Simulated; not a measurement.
# In5CoHo, r2SCAN: a self-consistent calculation at fixed positions

Program: an electronic-structure code (development build), plane waves with its own PAW datasets. The cell matches entry 1524639 of the Crystallography Open Database, at 0.985 times its volume per atom.

## Input

Lengths are in Å, energies in eV and positions fractional. Keys for the starting density, mixing and convergence are left out.

```yaml
crystal:
  lattice:
    - [4.52456454, 0.0, 0.0]
    - [0.0, 4.52456454, 0.0]
    - [0.0, 0.0, 7.37443321]
  atoms:
    - { symbol: In, position: [0.0, 0.5, 0.3051] }
    - { symbol: In, position: [0.5, 0.0, 0.3051] }
    - { symbol: In, position: [0.0, 0.5, 0.6949] }
    - { symbol: In, position: [0.5, 0.0, 0.6949] }
    - { symbol: Co, position: [0.0, 0.0, 0.5] }
    - { symbol: In, position: [0.5, 0.5, 0.0] }
    - { symbol: Ho, position: [0.0, 0.0, 0.0] }
kpoints:
  mp_grid: { grid: [4, 4, 3], shift: [0.0, 0.0, 0.5] }
magnetization:
  spin_polarized: true
scf:
  occupations: { method: fermi_dirac }
hamiltonian:
  pseudopotentials: { kind: paw }
  xc: r2scan
basis:
  ecutwfc: 500
```

## Result

- Free energy: -44524.6941 eV per cell, -6360.6706 eV per atom (its zero depends on the PAW datasets)
- Energy extrapolated to zero smearing: -44524.6281 eV per cell
- Valence electrons: 103
- k-points at the start of the run: 26 (the crystal's symmetry wasn't imposed)
- Spin: collinear
- Total spin moment of the cell: about 3.6 μB

Electrons near each atom are the smooth valence density's integral over a sphere (radii in Å: In 1.40, Co 1.39, Ho 1.40). The spheres may overlap, only waves up to 11 Å⁻¹ are summed, and the values aren't ionic charges. The spin moments are the program's own, from other spheres that don't overlap.

| Atom | Electrons | Spin moment, μB |
|---|---|---|
| In 1 | 11.58 | -0.01 |
| In 2 | 11.58 | -0.01 |
| In 3 | 11.58 | -0.01 |
| In 4 | 11.58 | -0.01 |
| Co 5 | 16.72 | -0.08 |
| In 6 | 11.53 | -0.01 |
| Ho 7 | 18.91 | 3.71 |

Long-wave Fourier components of the smooth valence density, as its integral over the cell times exp(-iG·r), in electrons:

| h k l | d, Å | Re | Im |
|---|---|---|---|
| 0 0 1 | 7.374 | -1.13 | 0.00 |
| 0 1 0 | 4.525 | 21.7 | 0.00 |
| 1 0 0 | 4.525 | 21.7 | 0.00 |
| 0 1 1 | 3.857 | -7.69 | 0.00 |
| 0 1 -1 | 3.857 | -7.69 | 0.00 |
| 1 0 1 | 3.857 | -7.69 | 0.00 |
| 1 0 -1 | 3.857 | -7.69 | 0.00 |
| 0 0 2 | 3.687 | 10.8 | 0.00 |
| 1 1 0 | 3.199 | 3.07 | 0.00 |
| 1 -1 0 | 3.199 | 3.08 | 0.00 |
| 1 1 1 | 2.935 | 18.2 | 0.00 |
| 1 1 -1 | 2.935 | 18.2 | 0.00 |
| 1 -1 1 | 2.935 | 18.2 | 0.00 |
| 1 -1 -1 | 2.935 | 18.2 | 0.00 |

This state isn't known to be the ground state. An open f shell has many self-consistent states, and a run often ends in a higher one.
